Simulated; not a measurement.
# Li2CaF8Hf, a composed functional: a self-consistent calculation at fixed positions

Program: an electronic-structure code (development build), plane waves with its own PAW datasets. The cell is strained, with displaced atoms. It was generated, and needn't be a real material.

## Input

Lengths are in Å, energies in eV and positions fractional. Keys for the starting density, mixing and convergence are left out.

```yaml
crystal:
  lattice:
    - [-0.012547, 5.093714, -0.019405]
    - [5.176722, -0.012547, -0.050773]
    - [2.634412, 2.560581, -5.239823]
  atoms:
    - { symbol: Li, position: [0.519313, 0.520034, 0.991404] }
    - { symbol: Ca, position: [0.01992, 0.976073, 0.01273] }
    - { symbol: F, position: [0.537439, 0.688963, 0.181277] }
    - { symbol: F, position: [0.28338, 0.712755, 0.823524] }
    - { symbol: F, position: [0.25701, 0.103185, 0.178546] }
    - { symbol: F, position: [0.881649, 0.460213, 0.819854] }
    - { symbol: F, position: [0.027043, 0.567075, 0.366518] }
    - { symbol: F, position: [0.379425, 0.408672, 0.634279] }
    - { symbol: F, position: [0.62352, 0.039657, 0.374237] }
    - { symbol: F, position: [0.979601, 0.964391, 0.678259] }
    - { symbol: Hf, position: [0.250178, 0.774353, 0.49798] }
    - { symbol: Li, position: [0.744857, 0.251502, 0.478451] }
kpoints:
  mp_grid: { grid: [4, 4, 4], shift: [0.0, 0.0, 0.0] }
magnetization:
  spin_polarized: false
scf:
  occupations: { method: fermi_dirac }
  lower_state_search: "off"
hamiltonian:
  pseudopotentials: { kind: paw }
  xc: { exchange: r2scan, correlation: pbesol }
total_charge: -2
basis:
  ecutwfc: 500
```

## Result

- Free energy: -24470.0218 eV per cell, -2039.1685 eV per atom (its zero depends on the PAW datasets)
- Energy extrapolated to zero smearing: -24469.9294 eV per cell
- Valence electrons: 100
- k-points at the start of the run: 36
- Spin: not polarised

Electrons near each atom are the smooth valence density's integral over a sphere (radii in Å: Li 1.40, Ca 1.40, F 0.96, Hf 1.40). The spheres may overlap, only waves up to 11 Å⁻¹ are summed, and the values aren't ionic charges.

| Atom | Electrons |
|---|---|
| Li 1 | 3.92 |
| Ca 2 | 8.73 |
| F 3 | 6.84 |
| F 4 | 6.87 |
| F 5 | 6.87 |
| F 6 | 6.85 |
| F 7 | 6.84 |
| F 8 | 6.87 |
| F 9 | 6.88 |
| F 10 | 6.89 |
| Hf 11 | 25.02 |
| Li 12 | 3.93 |

Long-wave Fourier components of the smooth valence density, as its integral over the cell times exp(-iG·r), in electrons:

| h k l | d, Å | Re | Im |
|---|---|---|---|
| 0 0 1 | 5.204 | -19.3 | 0.22 |
| 0 1 1 | 4.672 | 0.22 | -22.2 |
| 0 1 0 | 4.598 | 4.60 | 26.0 |
| 1 0 1 | 4.589 | 5.25 | 24.5 |
| 1 0 0 | 4.561 | 5.29 | -26.6 |
| 1 -1 0 | 3.640 | -15.8 | -3.10 |
| 1 1 1 | 3.621 | -15.8 | 1.50 |
| 1 1 2 | 3.000 | 18.9 | -4.42 |
| 1 -1 -1 | 2.994 | 24.8 | -2.25 |
| 1 -1 1 | 2.971 | 26.2 | 1.44 |
| 1 1 0 | 2.946 | 25.1 | -2.04 |
| 0 1 2 | 2.909 | 2.09 | 4.99 |
| 1 0 2 | 2.878 | -6.26 | -5.84 |
| 1 0 -1 | 2.857 | 0.08 | 4.53 |

This state isn't known to be the ground state.
